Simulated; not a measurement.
# Sn8SbI3, PBE: a self-consistent calculation at fixed positions

Program: an electronic-structure code (development build), plane waves with its own PAW datasets. The cell is a known structure type with other elements put in, then strained and with its atoms displaced. It was generated, and needn't be a real material.

## Input

Lengths are in Å, energies in eV and positions fractional. Keys for the starting density, mixing and convergence are left out.

```yaml
crystal:
  lattice:
    - [7.196206, -0.019718, 0.031515]
    - [1.037608, 7.150311, -0.006306]
    - [1.021155, 0.066702, 7.79777]
  atoms:
    - { symbol: Sn, position: [0.483661, 0.255198, 0.917018] }
    - { symbol: Sn, position: [0.532161, 0.757407, 0.075905] }
    - { symbol: Sn, position: [0.811647, 0.23209, 0.498026] }
    - { symbol: Sn, position: [0.150626, 0.771029, 0.533748] }
    - { symbol: Sn, position: [0.719167, 0.689037, 0.431358] }
    - { symbol: Sn, position: [0.275515, 0.302945, 0.592232] }
    - { symbol: Sb, position: [0.986948, 0.487767, 0.488061] }
    - { symbol: I, position: [0.009138, 0.991461, 0.995606] }
    - { symbol: I, position: [0.655614, 0.240186, 0.161067] }
    - { symbol: I, position: [0.360057, 0.780342, 0.827736] }
    - { symbol: Sn, position: [0.084091, 0.453113, 0.194997] }
    - { symbol: Sn, position: [0.893043, 0.528967, 0.811775] }
kpoints:
  mp_grid: { grid: [3, 3, 3], shift: [0.5, 0.0, 0.5] }
magnetization:
  spin_polarized: false
scf:
  occupations: { method: fermi_dirac }
  lower_state_search: "off"
hamiltonian:
  pseudopotentials: { kind: paw }
  xc: pbe
basis:
  ecutwfc: 420
```

## Result

- Free energy: -77202.0222 eV per cell, -6433.5019 eV per atom (its zero depends on the PAW datasets)
- Energy extrapolated to zero smearing: -77201.8856 eV per cell
- Valence electrons: 178
- k-points at the start of the run: 14
- Spin: not polarised

Electrons near each atom are the smooth valence density's integral over a sphere (radii in Å: Sn 1.40, Sb 1.40, I 1.40). The spheres may overlap, only waves up to 11 Å⁻¹ are summed, and the values aren't ionic charges.

| Atom | Electrons |
|---|---|
| Sn 1 | 12.29 |
| Sn 2 | 12.25 |
| Sn 3 | 12.35 |
| Sn 4 | 12.24 |
| Sn 5 | 12.39 |
| Sn 6 | 12.23 |
| Sb 7 | 14.24 |
| I 8 | 15.09 |
| I 9 | 15.24 |
| I 10 | 15.24 |
| Sn 11 | 12.37 |
| Sn 12 | 12.22 |

Long-wave Fourier components of the smooth valence density, as its integral over the cell times exp(-iG·r), in electrons:

| h k l | d, Å | Re | Im |
|---|---|---|---|
| 0 0 1 | 7.793 | 1.62 | 4.41 |
| 0 1 0 | 7.153 | -23.9 | -2.07 |
| 1 0 0 | 7.062 | 13.9 | 5.16 |
| 1 0 1 | 5.614 | -4.80 | -3.33 |
| 1 1 0 | 5.415 | -1.34 | -5.24 |
| 0 1 1 | 5.289 | 14.1 | 2.73 |
| 0 1 -1 | 5.250 | 34.8 | -2.09 |
| 1 0 -1 | 4.920 | -47.3 | 0.77 |
| 1 -1 0 | 4.710 | -28.9 | -4.58 |
| 1 1 1 | 4.688 | 27.2 | 1.36 |
| 1 1 -1 | 4.240 | 13.8 | -2.70 |
| 1 -1 1 | 4.188 | 21.9 | 0.92 |
| 0 0 2 | 3.897 | 35.7 | -2.81 |
| 1 -1 -1 | 3.890 | -3.44 | -0.62 |

This state isn't known to be the ground state.
